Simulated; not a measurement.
# Ru3Na3O6, revPBE: a self-consistent calculation at fixed positions

Program: an electronic-structure code (development build), plane waves with its own PAW datasets. The cell is a slab in vacuum. It was generated, and needn't be a real material.

## Input

Lengths are in Å, energies in eV and positions fractional. Keys for the starting density, mixing and convergence are left out.

```yaml
crystal:
  lattice:
    - [5.787228, 0.0, 0.0]
    - [-0.77768, 2.917465, 0.0]
    - [0.0, 0.0, 24.20881875]
  atoms:
    - { symbol: Ru, position: [0.469659, 0.672239, 0.38191666] }
    - { symbol: Ru, position: [0.381518, 0.172224, 0.48684507] }
    - { symbol: Ru, position: [0.305284, 0.635933, 0.59473181] }
    - { symbol: Na, position: [0.928492, 0.424924, 0.43708002] }
    - { symbol: Na, position: [0.86193, 0.882882, 0.53981374] }
    - { symbol: Na, position: [0.765626, 0.355595, 0.64888828] }
    - { symbol: O, position: [0.696775, 0.262479, 0.35111172] }
    - { symbol: O, position: [0.621301, 0.764243, 0.46309512] }
    - { symbol: O, position: [0.523826, 0.235232, 0.56673206] }
    - { symbol: O, position: [0.24151, 0.069127, 0.40941703] }
    - { symbol: O, position: [0.1772, 0.581723, 0.51615255] }
    - { symbol: O, position: [0.094804, 0.997056, 0.62698745] }
kpoints:
  mp_grid: { grid: [3, 6, 1], shift: [0.0, 0.0, 0.0] }
magnetization:
  spin_polarized: false
scf:
  occupations: { method: fermi_dirac }
  lower_state_search: "off"
hamiltonian:
  pseudopotentials: { kind: paw }
  xc: revpbe
efield:
  axis: 3
  dipole_correction: true
basis:
  ecutwfc: 420
```

## Result

- Free energy: -25523.2799 eV per cell, -2126.9400 eV per atom (its zero depends on the PAW datasets)
- Energy extrapolated to zero smearing: -25523.0694 eV per cell
- Valence electrons: 111
- k-points at the start of the run: 10
- Spin: not polarised

Electrons near each atom are the smooth valence density's integral over a sphere (radii in Å: Ru 1.40, Na 1.40, O 0.95). The spheres may overlap, only waves up to 11 Å⁻¹ are summed, and the values aren't ionic charges.

| Atom | Electrons |
|---|---|
| Ru 1 | 15.08 |
| Ru 2 | 15.59 |
| Ru 3 | 15.39 |
| Na 4 | 8.44 |
| Na 5 | 8.44 |
| Na 6 | 8.30 |
| O 7 | 5.48 |
| O 8 | 5.67 |
| O 9 | 5.71 |
| O 10 | 5.68 |
| O 11 | 5.74 |
| O 12 | 5.62 |

Long-wave Fourier components of the smooth valence density, as the integral over the cell of the density times exp(-iG·r), in electrons:

| h k l | d, Å | Re | Im |
|---|---|---|---|
| 0 0 1 | 24.209 | -92.8 | 0.70 |
| 0 0 2 | 12.104 | 49.1 | -0.65 |
| 0 0 3 | 8.070 | -4.72 | -0.22 |
| 0 0 4 | 6.052 | -19.0 | 1.23 |
| 1 0 0 | 5.592 | -18.6 | -10.7 |
| 1 0 1 | 5.449 | 18.2 | 21.6 |
| 1 0 -1 | 5.449 | 12.5 | 2.07 |
| 1 0 2 | 5.076 | -12.3 | -25.3 |
| 1 0 -2 | 5.076 | -2.48 | -0.28 |
| 0 0 5 | 4.842 | 17.5 | -1.67 |
| 1 0 3 | 4.596 | 4.70 | 15.8 |
| 1 0 -3 | 4.596 | -6.37 | 2.76 |
| 1 0 4 | 4.107 | 1.10 | 3.14 |
| 1 0 -4 | 4.107 | 9.52 | -3.92 |

This state isn't known to be the ground state.
